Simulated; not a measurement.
# SnMnCo2, PBE: a self-consistent calculation at fixed positions

Program: an electronic-structure code (development build), plane waves with its own PAW datasets. The cell is a known structure type with other elements put in, then strained and with its atoms displaced. It was generated, and needn't be a real material.

## Input

Lengths are in Å, energies in eV and positions fractional. Keys for the starting density, mixing and convergence are left out.

```yaml
crystal:
  lattice:
    - [-0.019002, 2.963073, 2.981047]
    - [2.945027, -0.035242, 2.997287]
    - [2.888712, 2.922998, 0.021073]
  atoms:
    - { symbol: Sn, position: [0.579877, 0.458383, 0.464444] }
    - { symbol: Mn, position: [0.025081, 0.944977, 0.999747] }
    - { symbol: Co, position: [0.26065, 0.281766, 0.156695] }
    - { symbol: Co, position: [0.782322, 0.770143, 0.746711] }
kpoints:
  mp_grid: { grid: [5, 5, 5], shift: [0.5, 0.0, 0.5] }
magnetization:
  spin_polarized: false
scf:
  occupations: { method: fermi_dirac }
  lower_state_search: "off"
hamiltonian:
  pseudopotentials: { kind: paw }
  xc: pbe
basis:
  ecutwfc: 420
```

## Result

- Free energy: -20173.5042 eV per cell, -5043.3760 eV per atom (its zero depends on the PAW datasets)
- Energy extrapolated to zero smearing: -20173.3412 eV per cell
- Valence electrons: 63
- k-points at the start of the run: 63
- Spin: not polarised

Electrons near each atom are the smooth valence density's integral over a sphere (radii in Å: Sn 1.40, Mn 1.40, Co 1.39). The spheres may overlap, only waves up to 11 Å⁻¹ are summed, and the values aren't ionic charges.

| Atom | Electrons |
|---|---|
| Sn 1 | 12.77 |
| Mn 2 | 14.78 |
| Co 3 | 17.18 |
| Co 4 | 17.14 |

Long-wave Fourier components of the smooth valence density, as the integral over the cell of the density times exp(-iG·r), in electrons:

| h k l | d, Å | Re | Im |
|---|---|---|---|
| 0 1 0 | 3.454 | 0.82 | 1.62 |
| 1 0 0 | 3.429 | 4.97 | 2.37 |
| 1 1 1 | 3.399 | -6.37 | 2.23 |
| 0 0 1 | 3.366 | 9.55 | 0.27 |
| 1 1 0 | 2.978 | -6.02 | 7.47 |
| 1 0 1 | 2.960 | -5.27 | -7.85 |
| 0 1 1 | 2.925 | -7.27 | 3.87 |
| 1 -1 0 | 2.108 | 30.8 | -7.05 |
| 2 1 1 | 2.102 | 31.0 | -4.89 |
| 1 2 1 | 2.100 | 31.0 | 2.32 |
| 0 1 -1 | 2.098 | 29.7 | -5.66 |
| 1 0 -1 | 2.074 | 29.1 | -13.0 |
| 1 1 2 | 2.055 | 28.2 | 7.47 |
| 1 2 0 | 1.802 | 1.31 | 3.31 |

This state isn't known to be the ground state. Spin polarisation was switched off, and a magnetic state may lie much lower.
